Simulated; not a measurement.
# Er2As2, PBE: a self-consistent calculation at fixed positions

Program: an electronic-structure code (development build), plane waves with its own PAW datasets. The cell is strained, with displaced atoms. It was generated, and needn't be a real material.

## Input

Lengths are in Å, energies in eV and positions fractional. Keys for the starting density, mixing and convergence are left out.

```yaml
crystal:
  lattice:
    - [-2.858739, 0.021545, 2.848905]
    - [2.862513, -0.014452, 2.852679]
    - [-0.035996, 5.712654, 0.007093]
  atoms:
    - { symbol: Er, position: [0.979113, 0.007816, 0.01986] }
    - { symbol: Er, position: [0.497254, 0.483699, 0.458935] }
    - { symbol: As, position: [0.970726, 0.989493, 0.479719] }
    - { symbol: As, position: [0.498811, 0.520878, 0.012337] }
kpoints:
  mp_grid: { grid: [5, 5, 3], shift: [0.0, 0.0, 0.5] }
magnetization:
  spin_polarized: false
scf:
  occupations: { method: fermi_dirac }
  lower_state_search: "off"
hamiltonian:
  pseudopotentials: { kind: paw }
  xc: pbe
basis:
  ecutwfc: 420
```

## Result

- Free energy: -33888.8301 eV per cell, -8472.2075 eV per atom (its zero depends on the PAW datasets)
- Energy extrapolated to zero smearing: -33888.3147 eV per cell
- Valence electrons: 74
- k-points at the start of the run: 38
- Spin: not polarised

Electrons near each atom are the smooth valence density's integral over a sphere (radii in Å: Er 1.40, As 1.40). The spheres may overlap, only waves up to 11 Å⁻¹ are summed, and the values aren't ionic charges.

| Atom | Electrons |
|---|---|
| Er 1 | 20.06 |
| Er 2 | 20.09 |
| As 3 | 14.26 |
| As 4 | 14.28 |

Long-wave Fourier components of the smooth valence density, as its integral over the cell times exp(-iG·r), in electrons:

| h k l | d, Å | Re | Im |
|---|---|---|---|
| 0 0 1 | 5.712 | 0.55 | -10.0 |
| 0 1 0 | 4.041 | 0.14 | -0.22 |
| 1 0 0 | 4.036 | -0.35 | 4.05 |
| 1 0 1 | 3.313 | 9.26 | 1.75 |
| 0 1 -1 | 3.310 | 9.10 | 0.02 |
| 0 1 1 | 3.288 | 8.47 | 2.93 |
| 1 0 -1 | 3.280 | 8.36 | -1.29 |
| 1 -1 0 | 2.861 | 47.2 | 3.84 |
| 0 0 2 | 2.856 | 44.9 | 4.40 |
| 1 1 0 | 2.851 | 47.0 | 4.03 |
| 1 -1 1 | 2.571 | 0.44 | -3.22 |
| 1 1 1 | 2.553 | 1.36 | -10.5 |
| 1 1 -1 | 2.548 | -0.09 | 2.98 |
| 1 -1 -1 | 2.545 | -0.05 | 10.3 |

This state isn't known to be the ground state.
